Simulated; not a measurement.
# BeK3O8, r2SCAN: a self-consistent calculation at fixed positions

Program: an electronic-structure code (development build), plane waves with its own PAW datasets. The cell is a crystal's, with a point defect. It was generated, and needn't be a real material.

## Input

Lengths are in Å, energies in eV and positions fractional. Keys for the starting density, mixing and convergence are left out.

```yaml
crystal:
  lattice:
    - [-3.302564, 3.264667, 3.781364]
    - [3.273492, -3.323311, 3.807502]
    - [3.321345, 3.342092, -3.833197]
  atoms:
    - { symbol: Be, position: [0.993343, 0.000543, 0.975795] }
    - { symbol: K, position: [0.498789, 0.48461, 0.012896] }
    - { symbol: K, position: [0.741756, 0.236824, 0.48316] }
    - { symbol: K, position: [0.238195, 0.757109, 0.495776] }
    - { symbol: O, position: [0.30499, 0.316958, 0.275637] }
    - { symbol: O, position: [0.680336, 0.954758, 0.999851] }
    - { symbol: O, position: [0.052504, 0.067629, 0.746234] }
    - { symbol: O, position: [0.951469, 0.688, 0.005526] }
    - { symbol: O, position: [0.213549, 0.220933, 0.412246] }
    - { symbol: O, position: [0.782814, 0.195308, 0.018181] }
    - { symbol: O, position: [0.790309, 0.788919, 0.568533] }
    - { symbol: O, position: [0.186181, 0.775303, 0.992097] }
kpoints:
  mp_grid: { grid: [4, 4, 4], shift: [0.0, 0.0, 0.5] }
magnetization:
  spin_polarized: false
scf:
  occupations: { method: cold, width: 0.245 }
  lower_state_search: "off"
hamiltonian:
  pseudopotentials: { kind: paw }
  xc: r2scan
basis:
  ecutwfc: 500
```

## Result

- Free energy: -9257.9317 eV per cell, -771.4943 eV per atom (its zero depends on the PAW datasets)
- Energy extrapolated to zero smearing: -9257.9032 eV per cell
- Valence electrons: 77
- k-points at the start of the run: 32
- Spin: not polarised

Electrons near each atom are the smooth valence density's integral over a sphere (radii in Å: Be 1.31, K 1.40, O 0.95). The spheres may overlap, only waves up to 11 Å⁻¹ are summed, and the values aren't ionic charges.

| Atom | Electrons |
|---|---|
| Be 1 | 2.97 |
| K 2 | 7.88 |
| K 3 | 7.88 |
| K 4 | 7.88 |
| O 5 | 5.70 |
| O 6 | 5.69 |
| O 7 | 5.56 |
| O 8 | 5.62 |
| O 9 | 5.67 |
| O 10 | 5.71 |
| O 11 | 5.52 |
| O 12 | 5.62 |

Long-wave Fourier components of the smooth valence density, as its integral over the cell times exp(-iG·r), in electrons:

| h k l | d, Å | Re | Im |
|---|---|---|---|
| 0 1 -1 | 5.021 | 6.06 | -1.15 |
| 1 0 -1 | 4.997 | 4.60 | -0.14 |
| 0 1 0 | 4.959 | 5.84 | -1.05 |
| 1 0 0 | 4.944 | 6.23 | 0.02 |
| 0 0 1 | 4.680 | 4.94 | -2.20 |
| 1 -1 0 | 4.654 | 5.16 | -0.15 |
| 1 1 -1 | 3.794 | 1.11 | 1.74 |
| 1 -1 1 | 3.303 | -0.80 | 0.01 |
| 1 -1 -1 | 3.297 | -1.25 | -0.59 |
| 1 1 -2 | 2.971 | 11.1 | 11.4 |
| 0 2 -1 | 2.949 | 11.2 | -8.23 |
| 2 0 -1 | 2.933 | 12.2 | -8.83 |
| 1 1 0 | 2.924 | 10.2 | 9.45 |
| 0 1 -2 | 2.774 | -7.88 | 10.7 |

This state isn't known to be the ground state.
